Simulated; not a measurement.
# SrSnHGaBa2Se2Cl2, PBE: a self-consistent calculation at fixed positions

Program: an electronic-structure code (development build), plane waves with its own PAW datasets. The cell is a stack of two films. It was generated, and needn't be a real material.

## Input

Lengths are in Å, energies in eV and positions fractional. Keys for the starting density, mixing and convergence are left out.

```yaml
crystal:
  lattice:
    - [4.992015, -0.066527, 0.032782]
    - [0.061755, -4.566652, -0.016912]
    - [0.079621, 0.044251, 11.572633]
  atoms:
    - { symbol: Sr, position: [0.700176, 0.960031, 0.177375] }
    - { symbol: Sn, position: [0.125605, 0.50307, 0.300011] }
    - { symbol: H, position: [0.562475, 0.513502, 0.062382] }
    - { symbol: Ga, position: [0.239649, 0.540133, 0.070675] }
    - { symbol: Ba, position: [0.395007, 0.370965, 0.790795] }
    - { symbol: Ba, position: [0.895321, 0.881997, 0.552833] }
    - { symbol: Se, position: [0.38547, 0.401629, 0.447927] }
    - { symbol: Se, position: [0.854111, 0.879404, 0.888419] }
    - { symbol: Cl, position: [0.423104, 0.873111, 0.676569] }
    - { symbol: Cl, position: [0.905008, 0.41496, 0.673765] }
kpoints:
  mp_grid: { grid: [4, 4, 2], shift: [0.0, 0.5, 0.0] }
magnetization:
  spin_polarized: false
scf:
  occupations: { method: methfessel_paxton, width: 0.0691 }
  lower_state_search: "off"
hamiltonian:
  pseudopotentials: { kind: paw }
  xc: pbe
basis:
  ecutwfc: 420
```

## Result

- Free energy: -38371.2892 eV per cell, -3837.1289 eV per atom (its zero depends on the PAW datasets)
- Energy extrapolated to zero smearing: -38371.2892 eV per cell
- Valence electrons: 104
- k-points at the start of the run: 16
- Spin: not polarised

Electrons near each atom are the smooth valence density's integral over a sphere (radii in Å: Sr 1.40, Sn 1.40, H 0.66, Ga 1.40, Ba 1.40, Se 1.40, Cl 1.28). The spheres may overlap, only waves up to 11 Å⁻¹ are summed, and the values aren't ionic charges.

| Atom | Electrons |
|---|---|
| Sr 1 | 7.97 |
| Sn 2 | 12.53 |
| H 3 | 0.67 |
| Ga 4 | 11.95 |
| Ba 5 | 7.51 |
| Ba 6 | 7.52 |
| Se 7 | 15.26 |
| Se 8 | 14.87 |
| Cl 9 | 6.45 |
| Cl 10 | 6.44 |

Long-wave Fourier components of the smooth valence density, as its integral over the cell times exp(-iG·r), in electrons:

| h k l | d, Å | Re | Im |
|---|---|---|---|
| 0 0 1 | 11.572 | -2.92 | 1.98 |
| 0 0 2 | 5.786 | -0.03 | 3.84 |
| 1 0 0 | 4.990 | 3.56 | -9.46 |
| 1 0 1 | 4.605 | -6.99 | 7.37 |
| 0 1 0 | 4.565 | -17.4 | 6.99 |
| 1 0 -1 | 4.560 | 20.8 | 7.89 |
| 0 1 -1 | 4.258 | 12.5 | -3.50 |
| 0 1 1 | 4.236 | 5.15 | 27.7 |
| 0 0 3 | 3.857 | -5.51 | -4.12 |
| 1 0 2 | 3.805 | -4.36 | -0.89 |
| 1 0 -2 | 3.754 | -3.70 | -7.02 |
| 0 1 -2 | 3.598 | -6.13 | 3.13 |
| 0 1 2 | 3.571 | 0.27 | -0.97 |
| 1 1 0 | 3.414 | -6.86 | 43.8 |

This state isn't known to be the ground state.
